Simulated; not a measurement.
# Au, r2SCAN: a self-consistent calculation at fixed positions

Program: an electronic-structure code (development build), plane waves with its own PAW datasets. The system is an isolated atom, molecule or cluster in a periodic box.

## Input

Lengths are in Å, energies in eV and positions fractional. Keys for the starting density, mixing and convergence are left out.

```yaml
crystal:
  lattice:
    - [9.932648, 0.0, 0.0]
    - [0.0, 8.56685, 0.0]
    - [0.0, 0.0, 8.740859]
  atoms:
    - { symbol: Au, position: [0.795651, 0.723264, 0.294971] }
kpoints:
  mp_grid: { grid: [1, 1, 1], shift: [0.0, 0.0, 0.0] }
magnetization:
  spin_polarized: false
scf:
  occupations: { method: methfessel_paxton, width: 0.2939 }
  lower_state_search: "off"
hamiltonian:
  pseudopotentials: { kind: paw }
  xc: r2scan
basis:
  ecutwfc: 500
```

## Result

- Free energy: -13159.8280 eV per cell, -13159.8280 eV per atom (its zero depends on the PAW datasets)
- Energy extrapolated to zero smearing: -13159.8073 eV per cell
- Valence electrons: 19
- k-points at the start of the run: 1
- Spin: not polarised

Electrons near each atom are the smooth valence density's integral over a sphere (radii in Å: Au 1.40). The spheres may overlap, only waves up to 11 Å⁻¹ are summed, and the values aren't ionic charges.

| Atom | Electrons |
|---|---|
| Au 1 | 17.58 |

Long-wave Fourier components of the smooth valence density, as its integral over the cell times exp(-iG·r), in electrons:

| h k l | d, Å | Re | Im |
|---|---|---|---|
| 1 0 0 | 9.933 | 5.12 | 17.4 |
| 0 0 1 | 8.741 | -4.98 | -17.1 |
| 0 1 0 | 8.567 | -2.98 | 17.5 |
| 1 0 1 | 6.562 | 14.3 | -9.18 |
| 1 0 -1 | 6.562 | -17.0 | 0.07 |
| 1 1 0 | 6.487 | -16.9 | 2.01 |
| 1 -1 0 | 6.487 | 15.3 | -7.46 |
| 0 1 1 | 6.118 | 16.6 | -1.92 |
| 0 1 -1 | 6.118 | -15.1 | -7.30 |
| 1 1 1 | 5.209 | 6.26 | 14.8 |
| 1 1 -1 | 5.209 | 2.61 | -15.8 |
| 1 -1 1 | 5.209 | -10.8 | -11.9 |
| 1 -1 -1 | 5.209 | 2.75 | 15.8 |
| 2 0 0 | 4.966 | -13.2 | 8.56 |

This state isn't known to be the ground state.
